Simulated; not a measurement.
# SbO2Tb2, r2SCAN with spin-orbit coupling: a self-consistent calculation at fixed positions

Program: an electronic-structure code (development build), plane waves with its own PAW datasets. The cell is a known structure type with other elements put in, at an estimated volume. It was generated, and needn't be a real material.

## Input

Lengths are in Å, energies in eV and positions fractional. Keys for the starting density, mixing and convergence are left out.

```yaml
crystal:
  lattice:
    - [0.0, 3.876623, 0.0]
    - [3.876623, 0.0, 0.0]
    - [1.938311, 1.938311, -6.128546]
  atoms:
    - { symbol: Sb, position: [0.0, 0.0, 0.0] }
    - { symbol: O, position: [0.25, 0.75, 0.5] }
    - { symbol: O, position: [0.75, 0.25, 0.5] }
    - { symbol: Tb, position: [0.33894, 0.33894, 0.32212], spin: 6, spin_axis: [0.28871, 0.28871, -0.91285] }
    - { symbol: Tb, position: [0.66106, 0.66106, 0.67788], spin: -6, spin_axis: [0.28871, 0.28871, -0.91285] }
kpoints:
  mp_grid: { grid: [5, 5, 3], shift: [0.0, 0.0, 0.5] }
magnetization:
  noncollinear: true
  spin_orbit: true
scf:
  occupations: { method: gaussian, width: 0.1059 }
hamiltonian:
  pseudopotentials: { kind: paw_fr }
  xc: r2scan
basis:
  ecutwfc: 500
```

## Result

- Free energy: -27509.4402 eV per cell, -5501.8880 eV per atom (its zero depends on the PAW datasets)
- Energy extrapolated to zero smearing: -27509.4308 eV per cell
- Valence electrons: 65
- k-points at the start of the run: 40
- Spin: spinor wavefunctions
- Total spin moment of the cell: about (0.0, 0.0, 0.0) μB

Electrons near each atom are the smooth valence density's integral over a sphere (radii in Å: Sb 1.40, O 0.95, Tb 1.40). The spheres may overlap, only waves up to 11 Å⁻¹ are summed, and the values aren't ionic charges. The spin moments are the program's own, under a smooth weight round each atom that overlaps its neighbours', so an atom can show some of a neighbour's spin and they needn't add up to the total.

| Atom | Electrons | Spin moment (x, y, z), μB |
|---|---|---|
| Sb 1 | 13.18 | 0.00, 0.00, 0.00 |
| O 2 | 5.82 | 0.00, 0.00, 0.00 |
| O 3 | 5.82 | 0.00, 0.00, 0.00 |
| Tb 4 | 16.86 | 1.68, 1.68, -5.30 |
| Tb 5 | 16.86 | -1.68, -1.68, 5.30 |

Long-wave Fourier components of the smooth valence density, as its integral over the cell times exp(-iG·r), in electrons:

| h k l | d, Å | Re | Im |
|---|---|---|---|
| 0 0 1 | 6.128 | -12.6 | 0.00 |
| 0 1 0 | 3.696 | -3.53 | 0.00 |
| 1 0 0 | 3.696 | -3.53 | 0.00 |
| 0 1 1 | 3.696 | -3.53 | 0.00 |
| 1 0 1 | 3.696 | -3.53 | 0.00 |
| 0 0 2 | 3.064 | 3.84 | 0.00 |
| 0 1 -1 | 2.812 | 30.1 | 0.00 |
| 1 0 -1 | 2.812 | 30.1 | 0.00 |
| 0 1 2 | 2.812 | 30.1 | 0.00 |
| 1 0 2 | 2.812 | 30.1 | 0.00 |
| 1 -1 0 | 2.741 | 20.9 | 0.00 |
| 1 1 1 | 2.741 | 20.9 | 0.00 |
| 1 1 0 | 2.502 | 6.82 | 0.00 |
| 1 -1 1 | 2.502 | 6.81 | 0.00 |

This state isn't known to be the ground state. An open f shell has many self-consistent states, and a run often ends in a higher one.
